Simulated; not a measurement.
# CuCd2Au, HSE06: a self-consistent calculation at fixed positions

Program: an electronic-structure code (development build), plane waves with its own PAW datasets. The cell is a known structure type with other elements put in, then strained and with its atoms displaced. It was generated, and needn't be a real material.

## Input

Lengths are in Å, energies in eV and positions fractional. Keys for the starting density, mixing and convergence are left out.

```yaml
crystal:
  lattice:
    - [0.002134, 3.257151, 3.138889]
    - [3.251744, -0.037919, 3.178942]
    - [3.303487, 3.348946, -0.089661]
  atoms:
    - { symbol: Cu, position: [0.063312, 0.975011, 0.96583], spin: 1.0 }
    - { symbol: Cd, position: [0.206963, 0.292167, 0.240506] }
    - { symbol: Cd, position: [0.822513, 0.753395, 0.755501] }
    - { symbol: Au, position: [0.436805, 0.482967, 0.582714] }
kpoints:
  mp_grid: { grid: [3, 3, 3], shift: [0, 0, 0] }
magnetization:
  spin_polarized: true
scf:
  occupations: { method: fermi_dirac }
hamiltonian:
  pseudopotentials: { kind: paw }
  xc: hse06
basis:
  ecutwfc: 420
```

## Result

The hybrid ran on the mesh above. Its free energy and density were then corrected to a 5×5×5 mesh, by adding the change that a PBE run showed between the two meshes.

- Free energy: -36291.7646 eV per cell, -9072.9411 eV per atom (its zero depends on the PAW datasets)
- Valence electrons: 78
- k-points at the start of the run: 14
- Spin: collinear, with every site's spin moment under 0.01 μB

Electrons near each atom are the smooth valence density's integral over a sphere (radii in Å: Cu 1.40, Cd 1.40, Au 1.40). The spheres may overlap, only waves up to 11 Å⁻¹ are summed, and the values aren't ionic charges.

| Atom | Electrons |
|---|---|
| Cu 1 | 18.46 |
| Cd 2 | 18.91 |
| Cd 3 | 19.07 |
| Au 4 | 18.11 |

Long-wave Fourier components of the smooth valence density, as its integral over the cell times exp(-iG·r), in electrons:

| h k l | d, Å | Re | Im |
|---|---|---|---|
| 0 0 1 | 3.861 | 4.94 | 10.5 |
| 0 1 0 | 3.781 | -1.75 | 1.55 |
| 1 1 1 | 3.721 | -6.36 | 1.72 |
| 1 0 0 | 3.720 | 12.7 | -12.5 |
| 1 0 1 | 3.320 | 1.45 | -2.23 |
| 0 1 1 | 3.276 | -2.44 | 4.16 |
| 1 1 0 | 3.202 | -1.05 | 8.81 |
| 0 1 -1 | 2.352 | 41.5 | 1.16 |
| 1 1 2 | 2.350 | 40.6 | -6.52 |
| 1 -1 0 | 2.313 | 38.3 | -3.20 |
| 1 0 -1 | 2.307 | 36.1 | -2.52 |
| 1 2 1 | 2.273 | 40.6 | -5.10 |
| 2 1 1 | 2.260 | 35.3 | -7.18 |
| 1 0 2 | 2.027 | -2.50 | 5.23 |

This state isn't known to be the ground state.
